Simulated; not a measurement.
# Si2NdDy2, a composed functional: a self-consistent calculation at fixed positions

Program: an electronic-structure code (development build), plane waves with its own PAW datasets. The cell is a known structure type with other elements put in, at an estimated volume. It was generated, and needn't be a real material.

## Input

Lengths are in Å, energies in eV and positions fractional. Keys for the starting density, mixing and convergence are left out.

```yaml
crystal:
  lattice:
    - [0.0, 4.494626, 0.0]
    - [4.494626, 0.0, 0.0]
    - [2.247313, 2.247313, -5.623957]
  atoms:
    - { symbol: Si, position: [0.38, 0.38, 0.24] }
    - { symbol: Si, position: [0.62, 0.62, 0.76] }
    - { symbol: Nd, position: [0.0, 0.0, 0.0] }
    - { symbol: Dy, position: [0.75, 0.25, 0.5] }
    - { symbol: Dy, position: [0.25, 0.75, 0.5] }
kpoints:
  mp_grid: { grid: [4, 4, 3], shift: [0.0, 0.0, 0.5] }
magnetization:
  spin_polarized: false
scf:
  occupations: { method: cold, width: 0.0402 }
  lower_state_search: "off"
hamiltonian:
  pseudopotentials: { kind: paw }
  xc:
    exchange: { pbe: { weight: 1.0, kappa: 0.917, mu: 0.2189 } }
    correlation: { pbe: { weight: 1.0, beta: 0.0765 } }
basis:
  ecutwfc: 420
```

## Result

- Free energy: -29795.5601 eV per cell, -5959.1120 eV per atom (its zero depends on the PAW datasets)
- Energy extrapolated to zero smearing: -29795.5597 eV per cell
- Valence electrons: 62
- k-points at the start of the run: 17
- Spin: not polarised

Electrons near each atom are the smooth valence density's integral over a sphere (radii in Å: Si 1.40, Nd 1.40, Dy 1.40). The spheres may overlap, only waves up to 11 Å⁻¹ are summed, and the values aren't ionic charges.

| Atom | Electrons |
|---|---|
| Si 1 | 3.47 |
| Si 2 | 3.47 |
| Nd 3 | 11.45 |
| Dy 4 | 18.24 |
| Dy 5 | 18.24 |

Long-wave Fourier components of the smooth valence density, as its integral over the cell times exp(-iG·r), in electrons:

| h k l | d, Å | Re | Im |
|---|---|---|---|
| 0 0 1 | 5.624 | -23.1 | 0.00 |
| 0 1 0 | 4.174 | 5.95 | 0.00 |
| 0 1 1 | 4.174 | 5.95 | 0.00 |
| 1 0 0 | 4.174 | 5.95 | 0.00 |
| 1 0 1 | 4.174 | 5.95 | 0.00 |
| 1 1 1 | 3.178 | -16.8 | 0.00 |
| 1 -1 0 | 3.178 | -16.8 | 0.00 |
| 0 1 2 | 2.879 | 7.50 | 0.00 |
| 0 1 -1 | 2.879 | 7.50 | 0.00 |
| 1 0 2 | 2.879 | 7.50 | 0.00 |
| 1 0 -1 | 2.879 | 7.50 | 0.00 |
| 0 0 2 | 2.812 | 28.2 | 0.00 |
| 1 1 0 | 2.767 | 29.7 | 0.00 |
| 1 1 2 | 2.767 | 29.7 | 0.00 |

This state isn't known to be the ground state.
